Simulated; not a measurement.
# Ag2As4, PBE: a self-consistent calculation at fixed positions

Program: an electronic-structure code (development build), plane waves with its own PAW datasets. The cell is a known structure type with other elements put in, at an estimated volume. It was generated, and needn't be a real material.

## Input

Lengths are in Å, energies in eV and positions fractional. Keys for the starting density, mixing and convergence are left out.

```yaml
crystal:
  lattice:
    - [5.512579, 0.0, 0.0]
    - [0.0, 6.368474, 0.0]
    - [0.0, 0.0, 3.148728]
  atoms:
    - { symbol: Ag, position: [0.0, 0.0, 0.0] }
    - { symbol: Ag, position: [0.5, 0.5, 0.5] }
    - { symbol: As, position: [0.1614, 0.3725, 0.0] }
    - { symbol: As, position: [0.8386, 0.6275, 0.0] }
    - { symbol: As, position: [0.6614, 0.1275, 0.5] }
    - { symbol: As, position: [0.3386, 0.8725, 0.5] }
kpoints:
  mp_grid: { grid: [3, 3, 6], shift: [0.0, 0.0, 0.0] }
magnetization:
  spin_polarized: false
scf:
  occupations: { method: fermi_dirac }
  lower_state_search: "off"
hamiltonian:
  pseudopotentials: { kind: paw }
  xc: pbe
basis:
  ecutwfc: 420
```

## Result

- Free energy: -34603.5966 eV per cell, -5767.2661 eV per atom (its zero depends on the PAW datasets)
- Energy extrapolated to zero smearing: -34603.5278 eV per cell
- Valence electrons: 98
- k-points at the start of the run: 16
- Spin: not polarised

Electrons near each atom are the smooth valence density's integral over a sphere (radii in Å: Ag 1.40, As 1.40). The spheres may overlap, only waves up to 11 Å⁻¹ are summed, and the values aren't ionic charges.

| Atom | Electrons |
|---|---|
| Ag 1 | 18.37 |
| Ag 2 | 18.37 |
| As 3 | 14.09 |
| As 4 | 14.09 |
| As 5 | 14.09 |
| As 6 | 14.09 |

Long-wave Fourier components of the smooth valence density, as its integral over the cell times exp(-iG·r), in electrons:

| h k l | d, Å | Re | Im |
|---|---|---|---|
| 1 1 0 | 4.168 | 12.7 | 0.00 |
| 1 -1 0 | 4.168 | 12.7 | 0.00 |
| 0 2 0 | 3.184 | 24.9 | 0.00 |
| 0 1 1 | 2.823 | -2.72 | 0.00 |
| 0 1 -1 | 2.823 | -2.72 | 0.00 |
| 1 2 0 | 2.757 | 32.1 | 0.00 |
| 1 -2 0 | 2.757 | -32.1 | 0.00 |
| 2 0 0 | 2.756 | 6.80 | 0.00 |
| 1 0 1 | 2.734 | 43.3 | 0.00 |
| 1 0 -1 | 2.734 | 43.3 | 0.00 |
| 2 1 0 | 2.530 | -22.8 | 0.00 |
| 2 -1 0 | 2.530 | 22.8 | 0.00 |
| 1 1 1 | 2.512 | -21.5 | 0.00 |
| 1 1 -1 | 2.512 | -21.5 | 0.00 |

This state isn't known to be the ground state.
